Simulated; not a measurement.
# As2CaZn2, PBE with spin-orbit coupling: a self-consistent calculation at fixed positions

Program: an electronic-structure code (development build), plane waves with its own PAW datasets. The cell is strained, with displaced atoms. It was generated, and needn't be a real material.

## Input

Lengths are in Å, energies in eV and positions fractional. Keys for the starting density, mixing and convergence are left out.

```yaml
crystal:
  lattice:
    - [4.251439, 0.036715, -0.001225]
    - [-2.093924, 3.687268, -0.029587]
    - [-0.002064, -0.058734, 7.131707]
  atoms:
    - { symbol: As, position: [0.324552, 0.663292, 0.253393] }
    - { symbol: As, position: [0.646982, 0.325121, 0.741676] }
    - { symbol: Ca, position: [0.003273, 0.002036, 0.009451] }
    - { symbol: Zn, position: [0.339502, 0.662372, 0.633076] }
    - { symbol: Zn, position: [0.668196, 0.333055, 0.372567] }
kpoints:
  mp_grid: { grid: [5, 5, 3], shift: [0.0, 0.0, 0.0] }
magnetization:
  noncollinear: true
  spin_orbit: true
scf:
  occupations: { method: fermi_dirac, width: 0.0486 }
hamiltonian:
  pseudopotentials: { kind: paw_fr }
  xc: pbe
basis:
  ecutwfc: 420
```

## Result

- Free energy: -18170.7808 eV per cell, -3634.1562 eV per atom (its zero depends on the PAW datasets)
- Energy extrapolated to zero smearing: -18170.7801 eV per cell
- Valence electrons: 64
- k-points at the start of the run: 38
- Spin: spinor wavefunctions, with every site's spin moment under 0.01 μB

Electrons near each atom are the smooth valence density's integral over a sphere (radii in Å: As 1.40, Ca 1.40, Zn 1.40). The spheres may overlap, only waves up to 11 Å⁻¹ are summed, and the values aren't ionic charges.

| Atom | Electrons |
|---|---|
| As 1 | 14.17 |
| As 2 | 14.17 |
| Ca 3 | 8.41 |
| Zn 4 | 11.19 |
| Zn 5 | 11.19 |

Long-wave Fourier components of the smooth valence density, as its integral over the cell times exp(-iG·r), in electrons:

| h k l | d, Å | Re | Im |
|---|---|---|---|
| 0 0 1 | 7.131 | -7.50 | -0.26 |
| 1 0 0 | 3.715 | -15.1 | -1.01 |
| 0 1 0 | 3.705 | -14.1 | -0.63 |
| 1 -1 0 | 3.660 | -13.3 | -0.30 |
| 0 0 2 | 3.566 | -17.2 | -1.42 |
| 0 1 -1 | 3.310 | 4.88 | 0.45 |
| 1 0 -1 | 3.306 | 19.7 | 1.63 |
| 1 0 1 | 3.283 | 5.53 | -3.07 |
| 1 -1 1 | 3.267 | 19.4 | 1.22 |
| 0 1 1 | 3.266 | 20.0 | 0.57 |
| 1 -1 -1 | 3.246 | 4.66 | -0.73 |
| 0 1 -2 | 2.590 | 2.13 | -0.06 |
| 1 0 -2 | 2.583 | 27.0 | 1.13 |
| 1 -1 2 | 2.564 | 26.2 | -1.02 |

This state isn't known to be the ground state.
